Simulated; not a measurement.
# PrS, B3LYP: a self-consistent calculation at fixed positions

Program: an electronic-structure code (development build), plane waves with its own PAW datasets. The cell is a known structure type with other elements put in, then strained and with its atoms displaced. It was generated, and needn't be a real material.

## Input

Lengths are in Å, energies in eV and positions fractional. Keys for the starting density, mixing and convergence are left out.

```yaml
crystal:
  lattice:
    - [0.031013, 3.031211, 3.049336]
    - [3.052079, 0.026829, 3.05352]
    - [3.026861, 3.010176, 0.052048]
  atoms:
    - { symbol: Pr, position: [0.052434, 0.950486, 0.002492], spin: 2.0 }
    - { symbol: S, position: [0.255933, 0.226264, 0.248272] }
kpoints:
  mp_grid: { grid: [3, 3, 3], shift: [0, 0, 0] }
magnetization:
  spin_polarized: true
scf:
  occupations: { method: fermi_dirac }
hamiltonian:
  pseudopotentials: { kind: paw }
  xc: b3lyp
basis:
  ecutwfc: 420
```

## Result

The hybrid ran on the mesh above. Its free energy and density were then corrected to a 5×5×5 mesh, by adding the change that a BLYP run showed between the two meshes.

- Free energy: -7859.0380 eV per cell, -3929.5190 eV per atom (its zero depends on the PAW datasets)
- Valence electrons: 19
- k-points at the start of the run: 14
- Spin: collinear
- Total spin moment of the cell: about 3.0 μB

Electrons near each atom are the smooth valence density's integral over a sphere (radii in Å: Pr 1.40, S 1.32). The spheres may overlap, only waves up to 11 Å⁻¹ are summed, and the values aren't ionic charges. The spin moments are the program's own, from other spheres that don't overlap.

| Atom | Electrons | Spin moment, μB |
|---|---|---|
| Pr 1 | 10.62 | 2.22 |
| S 2 | 5.69 | 0.01 |

Long-wave Fourier components of the smooth valence density, as its integral over the cell times exp(-iG·r), in electrons:

| h k l | d, Å | Re | Im |
|---|---|---|---|
| 1 1 1 | 3.528 | 6.49 | 3.17 |
| 0 1 0 | 3.486 | 7.00 | -1.25 |
| 1 0 0 | 3.480 | 6.34 | -5.57 |
| 0 0 1 | 3.448 | 6.78 | -3.44 |
| 1 1 0 | 3.025 | 2.96 | -0.43 |
| 0 1 1 | 3.024 | 2.72 | 1.23 |
| 1 0 1 | 3.007 | 2.56 | -1.87 |
| 1 2 1 | 2.159 | 4.08 | 1.14 |
| 2 1 1 | 2.150 | 4.03 | -1.00 |
| 1 1 2 | 2.134 | 4.10 | -0.01 |
| 1 -1 0 | 2.130 | 3.51 | -2.00 |
| 1 0 -1 | 2.119 | 3.91 | -0.96 |
| 0 1 -1 | 2.116 | 3.84 | 1.09 |
| 2 2 1 | 1.841 | 1.99 | -0.56 |

This state isn't known to be the ground state. A hybrid can settle in a wrong state on a partly filled d or f shell, so these values are doubtful.
